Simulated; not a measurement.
# Se4SnCdCu2, PBEsol: a self-consistent calculation at fixed positions

Program: an electronic-structure code (development build), plane waves with its own PAW datasets. The cell is strained, with displaced atoms. It was generated, and needn't be a real material.

## Input

Lengths are in Å, energies in eV and positions fractional. Keys for the starting density, mixing and convergence are left out.

```yaml
crystal:
  lattice:
    - [-0.044759, 5.652634, 0.026103]
    - [5.663901, -0.044759, -0.0298]
    - [2.838698, 2.778425, -5.552538]
  atoms:
    - { symbol: Se, position: [0.428164, 0.399386, 0.737269] }
    - { symbol: Se, position: [0.675102, 0.120716, 0.247157] }
    - { symbol: Se, position: [0.888749, 0.953423, 0.689251] }
    - { symbol: Se, position: [0.144323, 0.584512, 0.284988] }
    - { symbol: Sn, position: [0.534376, 0.455054, 0.035356] }
    - { symbol: Cd, position: [0.01406, 0.030034, 0.973254] }
    - { symbol: Cu, position: [0.7077, 0.276855, 0.504011], spin: 1, spin_axis: [-0.38596, -0.75555, -0.52931] }
    - { symbol: Cu, position: [0.250383, 0.765093, 0.457318], spin: 1, spin_axis: [-0.82697, -0.20562, -0.5233] }
kpoints:
  mp_grid: { grid: [4, 4, 3], shift: [0.5, 0.5, 0.5] }
magnetization:
  noncollinear: true
  spin_orbit: false
scf:
  occupations: { method: methfessel_paxton, width: 0.0951 }
hamiltonian:
  pseudopotentials: { kind: paw }
  xc: pbesol
basis:
  ecutwfc: 420
```

## Result

- Free energy: -49008.3212 eV per cell, -6126.0402 eV per atom (its zero depends on the PAW datasets)
- Energy extrapolated to zero smearing: -49008.3212 eV per cell
- Valence electrons: 136
- k-points at the start of the run: 24
- Spin: spinor wavefunctions, with every site's spin moment under 0.01 μB

Electrons near each atom are the smooth valence density's integral over a sphere (radii in Å: Se 1.40, Sn 1.40, Cd 1.40, Cu 1.40). The spheres may overlap, only waves up to 11 Å⁻¹ are summed, and the values aren't ionic charges.

| Atom | Electrons |
|---|---|
| Se 1 | 15.37 |
| Se 2 | 15.48 |
| Se 3 | 15.11 |
| Se 4 | 15.32 |
| Sn 5 | 12.52 |
| Cd 6 | 18.97 |
| Cu 7 | 19.07 |
| Cu 8 | 18.73 |

Long-wave Fourier components of the smooth valence density, as its integral over the cell times exp(-iG·r), in electrons:

| h k l | d, Å | Re | Im |
|---|---|---|---|
| 0 0 1 | 5.550 | -14.9 | -4.41 |
| 0 1 1 | 5.066 | 12.7 | -0.81 |
| 1 0 0 | 5.055 | 1.97 | 4.49 |
| 0 1 0 | 5.024 | 5.01 | -12.7 |
| 1 0 1 | 5.018 | 1.03 | 1.11 |
| 1 -1 0 | 4.032 | -6.13 | 0.17 |
| 1 1 1 | 3.969 | -6.03 | -4.14 |
| 1 -1 -1 | 3.284 | 42.5 | -44.0 |
| 1 -1 1 | 3.241 | 51.0 | 49.1 |
| 1 1 2 | 3.230 | 42.7 | -39.1 |
| 1 1 0 | 3.227 | 65.3 | 38.5 |
| 0 1 2 | 3.112 | -3.92 | -1.31 |
| 1 0 -1 | 3.109 | 9.67 | 0.11 |
| 0 1 -1 | 3.083 | 0.09 | -12.2 |

This state isn't known to be the ground state.
